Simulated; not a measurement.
# Ge2YbRh2, PBE: a self-consistent calculation at fixed positions

Program: an electronic-structure code (development build), plane waves with its own PAW datasets. The cell is strained, with displaced atoms. It was generated, and needn't be a real material.

## Input

Lengths are in Å, energies in eV and positions fractional. Keys for the starting density, mixing and convergence are left out.

```yaml
crystal:
  lattice:
    - [-0.023798, 4.19031, -0.018322]
    - [4.211627, -0.023798, -9.5e-05]
    - [2.094032, 2.105956, -5.177281]
  atoms:
    - { symbol: Ge, position: [0.344015, 0.381094, 0.254691] }
    - { symbol: Ge, position: [0.641322, 0.592637, 0.747866] }
    - { symbol: Yb, position: [0.010266, 0.036995, 0.985312] }
    - { symbol: Rh, position: [0.788052, 0.254402, 0.498648] }
    - { symbol: Rh, position: [0.311057, 0.784432, 0.464804] }
kpoints:
  mp_grid: { grid: [5, 5, 4], shift: [0.0, 0.5, 0.0] }
magnetization:
  spin_polarized: false
scf:
  occupations: { method: fermi_dirac }
  lower_state_search: "off"
hamiltonian:
  pseudopotentials: { kind: paw }
  xc: pbe
basis:
  ecutwfc: 420
```

## Result

- Free energy: -35194.1839 eV per cell, -7038.8368 eV per atom (its zero depends on the PAW datasets)
- Energy extrapolated to zero smearing: -35194.1122 eV per cell
- Valence electrons: 86
- k-points at the start of the run: 51
- Spin: not polarised

Electrons near each atom are the smooth valence density's integral over a sphere (radii in Å: Ge 1.40, Yb 1.40, Rh 1.40). The spheres may overlap, only waves up to 11 Å⁻¹ are summed, and the values aren't ionic charges.

| Atom | Electrons |
|---|---|
| Ge 1 | 13.58 |
| Ge 2 | 13.30 |
| Yb 3 | 21.99 |
| Rh 4 | 16.51 |
| Rh 5 | 16.39 |

Long-wave Fourier components of the smooth valence density, as its integral over the cell times exp(-iG·r), in electrons:

| h k l | d, Å | Re | Im |
|---|---|---|---|
| 0 0 1 | 5.168 | -8.51 | -1.39 |
| 0 1 1 | 3.900 | 5.71 | -3.62 |
| 0 1 0 | 3.900 | 3.38 | -6.05 |
| 1 0 1 | 3.895 | 0.44 | 0.04 |
| 1 0 0 | 3.871 | 3.84 | -1.22 |
| 1 -1 0 | 2.987 | 13.7 | 6.12 |
| 1 1 1 | 2.954 | 14.9 | 5.68 |
| 1 0 2 | 2.673 | 29.1 | 1.95 |
| 0 1 2 | 2.667 | 27.5 | -0.02 |
| 0 1 -1 | 2.667 | 22.0 | -2.93 |
| 1 0 -1 | 2.650 | 32.6 | -2.98 |
| 1 -1 1 | 2.593 | 37.2 | 2.26 |
| 0 0 2 | 2.584 | 14.5 | 7.16 |
| 1 -1 -1 | 2.579 | 27.4 | -4.28 |

This state isn't known to be the ground state.
